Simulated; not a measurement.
# Zr7Hf, LDA: a self-consistent calculation at fixed positions

Program: an electronic-structure code (development build), plane waves with its own PAW datasets. The cell is a crystal's, with a point defect. It was generated, and needn't be a real material.

## Input

Lengths are in Å, energies in eV and positions fractional. Keys for the starting density, mixing and convergence are left out.

```yaml
crystal:
  lattice:
    - [-4.311259, -4.31494, 0.199223]
    - [2.086036, -0.229241, 6.8494]
    - [-4.602976, 0.092495, 4.709902]
  atoms:
    - { symbol: Zr, position: [0.039452, 0.005149, 0.939011] }
    - { symbol: Zr, position: [0.505836, 0.974513, 0.516552] }
    - { symbol: Zr, position: [0.998934, 0.010483, 0.518127] }
    - { symbol: Zr, position: [0.977002, 0.485775, 0.22914] }
    - { symbol: Zr, position: [0.493176, 0.006675, 0.985907] }
    - { symbol: Hf, position: [0.465591, 0.459697, 0.855079] }
    - { symbol: Zr, position: [0.062128, 0.506187, 0.689847] }
    - { symbol: Zr, position: [0.492502, 0.47544, 0.279819] }
kpoints:
  mp_grid: { grid: [4, 4, 4], shift: [0.5, 0.5, 0.5] }
magnetization:
  spin_polarized: false
scf:
  occupations: { method: gaussian, width: 0.2025 }
  lower_state_search: "off"
hamiltonian:
  pseudopotentials: { kind: paw }
  xc: lda
basis:
  ecutwfc: 420
```

## Result

- Free energy: -44017.3208 eV per cell, -5502.1651 eV per atom (its zero depends on the PAW datasets)
- Energy extrapolated to zero smearing: -44017.2103 eV per cell
- Valence electrons: 110
- k-points at the start of the run: 32
- Spin: not polarised

Electrons near each atom are the smooth valence density's integral over a sphere (radii in Å: Zr 1.40, Hf 1.40). The spheres may overlap, only waves up to 11 Å⁻¹ are summed, and the values aren't ionic charges.

| Atom | Electrons |
|---|---|
| Zr 1 | 10.19 |
| Zr 2 | 10.11 |
| Zr 3 | 10.18 |
| Zr 4 | 10.17 |
| Zr 5 | 10.10 |
| Hf 6 | 24.08 |
| Zr 7 | 10.09 |
| Zr 8 | 10.24 |

Long-wave Fourier components of the smooth valence density, as its integral over the cell times exp(-iG·r), in electrons:

| h k l | d, Å | Re | Im |
|---|---|---|---|
| 0 1 1 | 5.571 | -8.06 | -6.05 |
| 1 0 1 | 5.386 | -5.76 | -11.0 |
| 0 1 0 | 5.359 | -12.4 | -7.43 |
| 1 -1 0 | 4.935 | 13.5 | 0.55 |
| 1 0 0 | 4.485 | -13.3 | -9.21 |
| 0 0 1 | 4.296 | 8.82 | 13.6 |
| 1 1 1 | 4.225 | 0.83 | 13.5 |
| 0 2 1 | 3.538 | 3.94 | 14.5 |
| 1 -1 1 | 3.480 | 8.80 | 5.98 |
| 1 1 2 | 3.291 | -7.52 | 20.9 |
| 1 -2 0 | 3.131 | -10.7 | 5.68 |
| 1 -1 -1 | 3.045 | 12.3 | -14.8 |
| 1 -2 -1 | 2.987 | -10.4 | 5.24 |
| 2 0 1 | 2.959 | 7.96 | 12.9 |

This state isn't known to be the ground state.
